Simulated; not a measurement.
# TiSi15C16, r2SCAN: a self-consistent calculation at fixed positions

Program: an electronic-structure code (development build), plane waves with its own PAW datasets. The cell is a slab in vacuum. It was generated, and needn't be a real material.

## Input

Lengths are in Å, energies in eV and positions fractional. Keys for the starting density, mixing and convergence are left out.

```yaml
crystal:
  lattice:
    - [12.46258052, 0.0, 0.0]
    - [-6.23129026, 10.79291133, 0.0]
    - [0.0, 0.0, 12.0]
  atoms:
    - { symbol: Ti, position: [0.0, 0.0, 0.5], spin: 2.0 }
    - { symbol: Si, position: [0.0, 0.25, 0.5] }
    - { symbol: Si, position: [0.0, 0.5, 0.5] }
    - { symbol: Si, position: [0.0, 0.75, 0.5] }
    - { symbol: Si, position: [0.25, 0.0, 0.5] }
    - { symbol: Si, position: [0.25, 0.25, 0.5] }
    - { symbol: Si, position: [0.25, 0.5, 0.5] }
    - { symbol: Si, position: [0.25, 0.75, 0.5] }
    - { symbol: Si, position: [0.5, 0.0, 0.5] }
    - { symbol: Si, position: [0.5, 0.25, 0.5] }
    - { symbol: Si, position: [0.5, 0.5, 0.5] }
    - { symbol: Si, position: [0.5, 0.75, 0.5] }
    - { symbol: Si, position: [0.75, 0.0, 0.5] }
    - { symbol: Si, position: [0.75, 0.25, 0.5] }
    - { symbol: Si, position: [0.75, 0.5, 0.5] }
    - { symbol: Si, position: [0.75, 0.75, 0.5] }
    - { symbol: C, position: [0.083333333, 0.166666667, 0.5] }
    - { symbol: C, position: [0.083333333, 0.416666667, 0.5] }
    - { symbol: C, position: [0.083333333, 0.666666667, 0.5] }
    - { symbol: C, position: [0.083333333, 0.916666667, 0.5] }
    - { symbol: C, position: [0.333333333, 0.166666667, 0.5] }
    - { symbol: C, position: [0.333333333, 0.416666667, 0.5] }
    - { symbol: C, position: [0.333333333, 0.666666667, 0.5] }
    - { symbol: C, position: [0.333333333, 0.916666667, 0.5] }
    - { symbol: C, position: [0.583333333, 0.166666667, 0.5] }
    - { symbol: C, position: [0.583333333, 0.416666667, 0.5] }
    - { symbol: C, position: [0.583333333, 0.666666667, 0.5] }
    - { symbol: C, position: [0.583333333, 0.916666667, 0.5] }
    - { symbol: C, position: [0.833333333, 0.166666667, 0.5] }
    - { symbol: C, position: [0.833333333, 0.416666667, 0.5] }
    - { symbol: C, position: [0.833333333, 0.666666667, 0.5] }
    - { symbol: C, position: [0.833333333, 0.916666667, 0.5] }
kpoints:
  mp_grid: { grid: [2, 2, 1], shift: [0.0, 0.0, 0.0] }
magnetization:
  spin_polarized: true
scf:
  occupations: { method: fermi_dirac }
hamiltonian:
  pseudopotentials: { kind: paw }
  xc: r2scan
basis:
  ecutwfc: 500
total_charge: -2
```

## Result

- Free energy: -16104.8043 eV per cell, -503.2751 eV per atom (its zero depends on the PAW datasets)
- Energy extrapolated to zero smearing: -16104.6776 eV per cell
- Valence electrons: 138
- k-points at the start of the run: 2
- Spin: collinear
- Total spin moment of the cell: about 1.0 μB

Electrons near each atom are the smooth valence density's integral over a sphere (radii in Å: Ti 1.40, Si 1.40, C 1.06). The spheres may overlap, only waves up to 11 Å⁻¹ are summed, and the values aren't ionic charges. The spin moments are the program's own, from other spheres that don't overlap.

| Atom | Electrons | Spin moment, μB |
|---|---|---|
| Ti 1 | 12.23 | 0.28 |
| Si 2 | 4.36 | 0.00 |
| Si 3 | 4.36 | 0.00 |
| Si 4 | 4.36 | 0.00 |
| Si 5 | 4.36 | 0.00 |
| Si 6 | 4.36 | 0.00 |
| Si 7 | 4.36 | 0.00 |
| Si 8 | 4.36 | 0.00 |
| Si 9 | 4.36 | 0.00 |
| Si 10 | 4.36 | 0.00 |
| Si 11 | 4.36 | 0.00 |
| Si 12 | 4.36 | 0.00 |
| Si 13 | 4.36 | 0.00 |
| Si 14 | 4.36 | 0.00 |
| Si 15 | 4.36 | 0.00 |
| Si 16 | 4.36 | 0.00 |
| C 17 | 4.26 | -0.01 |
| C 18 | 4.19 | -0.01 |
| C 19 | 4.19 | -0.01 |
| C 20 | 4.26 | -0.01 |
| C 21 | 4.19 | 0.00 |
| C 22 | 4.19 | -0.01 |
| C 23 | 4.19 | -0.01 |
| C 24 | 4.19 | -0.01 |
| C 25 | 4.19 | 0.00 |
| C 26 | 4.19 | 0.00 |
| C 27 | 4.19 | -0.01 |
| C 28 | 4.19 | -0.01 |
| C 29 | 4.19 | 0.00 |
| C 30 | 4.19 | 0.00 |
| C 31 | 4.19 | 0.00 |
| C 32 | 4.26 | -0.01 |

Long-wave Fourier components of the smooth valence density, as its integral over the cell times exp(-iG·r), in electrons:

| h k l | d, Å | Re | Im |
|---|---|---|---|
| 0 0 1 | 12.000 | -130 | 0.00 |
| 1 0 0 | 10.793 | 8.06 | 0.00 |
| 1 -1 0 | 10.793 | 8.06 | 0.00 |
| 0 1 0 | 10.793 | 8.06 | 0.00 |
| 0 1 1 | 8.025 | -7.81 | -0.03 |
| 0 1 -1 | 8.025 | -7.81 | -0.03 |
| 1 0 1 | 8.025 | -7.81 | 0.03 |
| 1 0 -1 | 8.025 | -7.81 | 0.03 |
| 1 -1 1 | 8.025 | -7.81 | -0.03 |
| 1 -1 -1 | 8.025 | -7.81 | -0.03 |
| 1 1 0 | 6.231 | 7.69 | 0.00 |
| 1 -2 0 | 6.231 | 7.69 | 0.00 |
| 2 -1 0 | 6.231 | 7.69 | 0.00 |
| 0 0 2 | 6.000 | 110 | 0.00 |

This state isn't known to be the ground state.
